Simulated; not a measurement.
# ScSi, r2SCAN: a self-consistent calculation at fixed positions

Program: an electronic-structure code (development build), plane waves with its own PAW datasets. The cell is a known structure type with other elements put in, then strained and with its atoms displaced. It was generated, and needn't be a real material.

## Input

Lengths are in Å, energies in eV and positions fractional. Keys for the starting density, mixing and convergence are left out.

```yaml
crystal:
  lattice:
    - [0.00121, 2.694498, 2.694371]
    - [2.57866, 0.018544, 2.677036]
    - [2.549457, 2.64796, 0.047748]
  atoms:
    - { symbol: Sc, position: [0.941856, 0.947349, 0.073941] }
    - { symbol: Si, position: [0.518347, 0.390444, 0.698249] }
kpoints:
  mp_grid: { grid: [6, 6, 6], shift: [0.0, 0.0, 0.5] }
magnetization:
  spin_polarized: false
scf:
  occupations: { method: fermi_dirac }
  lower_state_search: "off"
hamiltonian:
  pseudopotentials: { kind: paw }
  xc: r2scan
basis:
  ecutwfc: 500
```

## Result

- Free energy: -2778.6713 eV per cell, -1389.3357 eV per atom (its zero depends on the PAW datasets)
- Energy extrapolated to zero smearing: -2778.6404 eV per cell
- Valence electrons: 15
- k-points at the start of the run: 108
- Spin: not polarised

Electrons near each atom are the smooth valence density's integral over a sphere (radii in Å: Sc 1.40, Si 1.40). The spheres may overlap, only waves up to 11 Å⁻¹ are summed, and the values aren't ionic charges.

| Atom | Electrons |
|---|---|
| Sc 1 | 9.96 |
| Si 2 | 3.67 |

Long-wave Fourier components of the smooth valence density, as its integral over the cell times exp(-iG·r), in electrons:

| h k l | d, Å | Re | Im |
|---|---|---|---|
| 1 1 1 | 3.059 | 5.38 | 2.27 |
| 1 0 0 | 3.057 | 4.86 | 2.46 |
| 0 1 0 | 3.033 | 5.19 | 1.34 |
| 0 0 1 | 2.987 | 5.34 | -1.76 |
| 1 0 1 | 2.661 | 5.66 | -1.30 |
| 1 1 0 | 2.661 | 4.99 | 4.04 |
| 0 1 1 | 2.563 | 5.90 | -1.07 |
| 2 1 1 | 1.905 | 3.10 | 2.16 |
| 0 1 -1 | 1.859 | 2.57 | 2.54 |
| 1 2 1 | 1.857 | 3.04 | 1.96 |
| 1 -1 0 | 1.856 | 3.53 | 0.21 |
| 1 1 2 | 1.836 | 3.51 | -0.76 |
| 1 0 -1 | 1.835 | 2.41 | 2.59 |
| 2 2 1 | 1.614 | 1.92 | 2.34 |

This state isn't known to be the ground state.
